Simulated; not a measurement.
# ScSe, PBE: a self-consistent calculation at fixed positions

Program: an electronic-structure code (development build), plane waves with its own PAW datasets. The system is an isolated atom, molecule or cluster in a periodic box.

## Input

Lengths are in Å, energies in eV and positions fractional. Keys for the starting density, mixing and convergence are left out.

```yaml
crystal:
  lattice:
    - [11.331418, 0.0, 0.0]
    - [0.0, 7.694117, 0.0]
    - [0.0, 0.0, 8.881193]
  atoms:
    - { symbol: Sc, position: [0.520199, 0.449978, 0.411593] }
    - { symbol: Se, position: [0.294863, 0.33321, 0.432521] }
kpoints:
  mp_grid: { grid: [1, 1, 1], shift: [0.0, 0.0, 0.0] }
magnetization:
  spin_polarized: false
scf:
  occupations: { method: fermi_dirac }
  lower_state_search: "off"
hamiltonian:
  pseudopotentials: { kind: paw }
  xc: pbe
basis:
  ecutwfc: 420
```

## Result

- Free energy: -7602.0038 eV per cell, -3801.0019 eV per atom (its zero depends on the PAW datasets)
- Energy extrapolated to zero smearing: -7601.9068 eV per cell
- Valence electrons: 27
- k-points at the start of the run: 1
- Spin: not polarised

Electrons near each atom are the smooth valence density's integral over a sphere (radii in Å: Sc 1.40, Se 1.40). The spheres may overlap, only waves up to 11 Å⁻¹ are summed, and the values aren't ionic charges.

| Atom | Electrons |
|---|---|
| Sc 1 | 9.24 |
| Se 2 | 14.74 |

Long-wave Fourier components of the smooth valence density, as its integral over the cell times exp(-iG·r), in electrons:

| h k l | d, Å | Re | Im |
|---|---|---|---|
| 1 0 0 | 11.331 | -14.4 | -14.1 |
| 0 0 1 | 8.881 | -22.4 | -11.5 |
| 0 1 0 | 7.694 | -16.6 | -16.2 |
| 1 0 1 | 6.990 | 6.36 | 18.8 |
| 1 0 -1 | 6.990 | 17.0 | 5.59 |
| 1 1 0 | 6.365 | -1.31 | 12.5 |
| 1 -1 0 | 6.365 | 22.5 | -0.38 |
| 0 1 1 | 5.815 | 7.12 | 21.1 |
| 0 1 -1 | 5.815 | 20.3 | 6.34 |
| 2 0 0 | 5.666 | -3.60 | 5.78 |
| 1 1 1 | 5.174 | 6.76 | -11.1 |
| 1 1 -1 | 5.174 | -3.37 | -10.3 |
| 1 -1 1 | 5.174 | -19.5 | -9.57 |
| 1 -1 -1 | 5.174 | -18.4 | 9.72 |

This state isn't known to be the ground state.
